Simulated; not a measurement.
# TmPd3Si, HSE06: a self-consistent calculation at fixed positions

Program: an electronic-structure code (development build), plane waves with its own PAW datasets. The cell is a known structure type with other elements put in, then strained and with its atoms displaced. It was generated, and needn't be a real material.

## Input

Lengths are in Å, energies in eV and positions fractional. Keys for the starting density, mixing and convergence are left out.

```yaml
crystal:
  lattice:
    - [4.391017, 0.065152, 0.045569]
    - [0.065152, 4.394466, -0.000139]
    - [0.045569, -0.000139, 4.438855]
  atoms:
    - { symbol: Tm, position: [0.997445, 0.003166, 0.996366] }
    - { symbol: Pd, position: [0.998746, 0.498525, 0.492408] }
    - { symbol: Pd, position: [0.497972, 0.012269, 0.509876] }
    - { symbol: Pd, position: [0.49436, 0.502539, 0.998435] }
    - { symbol: Si, position: [0.47728, 0.476643, 0.497255] }
kpoints:
  mp_grid: { grid: [3, 3, 2], shift: [0, 0, 0] }
magnetization:
  spin_polarized: false
scf:
  occupations: { method: fermi_dirac }
hamiltonian:
  pseudopotentials: { kind: paw }
  xc: hse06
basis:
  ecutwfc: 420
```

## Result

The hybrid ran on the mesh above. Its free energy and density were then corrected to a 4×4×4 mesh, by adding the change that a PBE run showed between the two meshes.

- Free energy: -34473.8885 eV per cell, -6894.7777 eV per atom (its zero depends on the PAW datasets)
- Valence electrons: 81
- k-points at the start of the run: 10
- Spin: not polarised

Electrons near each atom are the smooth valence density's integral over a sphere (radii in Å: Tm 1.40, Pd 1.40, Si 1.40). The spheres may overlap, only waves up to 11 Å⁻¹ are summed, and the values aren't ionic charges.

| Atom | Electrons |
|---|---|
| Tm 1 | 20.66 |
| Pd 2 | 17.71 |
| Pd 3 | 17.73 |
| Pd 4 | 17.66 |
| Si 5 | 5.22 |

Long-wave Fourier components of the smooth valence density, as its integral over the cell times exp(-iG·r), in electrons:

| h k l | d, Å | Re | Im |
|---|---|---|---|
| 0 0 1 | 4.438 | 1.84 | 0.74 |
| 0 1 0 | 4.393 | 1.80 | -1.75 |
| 1 0 0 | 4.389 | 1.87 | -0.62 |
| 1 0 1 | 3.153 | 5.18 | -0.98 |
| 1 1 0 | 3.152 | 5.16 | 1.16 |
| 0 1 -1 | 3.123 | 5.12 | -0.47 |
| 0 1 1 | 3.121 | 5.23 | 2.73 |
| 1 0 -1 | 3.089 | 5.10 | 1.13 |
| 1 -1 0 | 3.060 | 5.13 | 0.11 |
| 1 1 1 | 2.587 | 44.3 | -0.31 |
| 1 1 -1 | 2.553 | 43.8 | -0.83 |
| 1 -1 1 | 2.537 | 43.5 | 2.19 |
| 1 -1 -1 | 2.502 | 42.9 | 1.63 |
| 0 0 2 | 2.219 | 38.5 | 0.51 |

This state isn't known to be the ground state.
